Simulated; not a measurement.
# SrTl, r2SCANh: a self-consistent calculation at fixed positions

Program: an electronic-structure code (development build), plane waves with its own PAW datasets. The cell is strained, with displaced atoms. It was generated, and needn't be a real material.

## Input

Lengths are in Å, energies in eV and positions fractional. Keys for the starting density, mixing and convergence are left out.

```yaml
crystal:
  lattice:
    - [4.129066, 0.00971, 0.042645]
    - [0.00971, 4.126889, 0.007606]
    - [0.042645, 0.007606, 4.102123]
  atoms:
    - { symbol: Sr, position: [0.96465, 0.914343, 0.04346] }
    - { symbol: Tl, position: [0.52104, 0.531663, 0.678505] }
kpoints:
  mp_grid: { grid: [3, 3, 3], shift: [0, 0, 0] }
magnetization:
  spin_polarized: false
scf:
  occupations: { method: methfessel_paxton, width: 0.0408 }
hamiltonian:
  pseudopotentials: { kind: paw }
  xc: r2scanh
basis:
  ecutwfc: 500
```

## Result

The hybrid ran on the mesh above. Its free energy and density were then corrected to a 4×4×5 mesh, by adding the change that an r2SCAN run showed between the two meshes.

- Free energy: -15012.9679 eV per cell, -7506.4840 eV per atom (its zero depends on the PAW datasets)
- Valence electrons: 23
- k-points at the start of the run: 14
- Spin: not polarised

Electrons near each atom are the smooth valence density's integral over a sphere (radii in Å: Sr 1.40, Tl 1.40). The spheres may overlap, only waves up to 11 Å⁻¹ are summed, and the values aren't ionic charges.

| Atom | Electrons |
|---|---|
| Sr 1 | 8.04 |
| Tl 2 | 11.37 |

Long-wave Fourier components of the smooth valence density, as its integral over the cell times exp(-iG·r), in electrons:

| h k l | d, Å | Re | Im |
|---|---|---|---|
| 1 0 0 | 4.128 | -3.02 | 2.58 |
| 0 1 0 | 4.127 | -3.65 | 5.01 |
| 0 0 1 | 4.101 | 1.99 | 6.57 |
| 1 0 1 | 2.940 | 6.53 | -6.62 |
| 1 1 0 | 2.925 | 9.53 | 0.86 |
| 0 1 1 | 2.914 | 5.88 | -5.30 |
| 1 -1 0 | 2.912 | 10.8 | -0.92 |
| 0 1 -1 | 2.904 | 7.03 | 8.46 |
| 1 0 -1 | 2.880 | 7.43 | 7.56 |
| 1 1 1 | 2.401 | 2.55 | 6.67 |
| 1 -1 1 | 2.388 | 0.36 | 2.49 |
| 1 1 -1 | 2.362 | -1.78 | -0.64 |
| 1 -1 -1 | 2.361 | 1.54 | -4.75 |
| 2 0 0 | 2.064 | 6.16 | 0.01 |

This state isn't known to be the ground state.
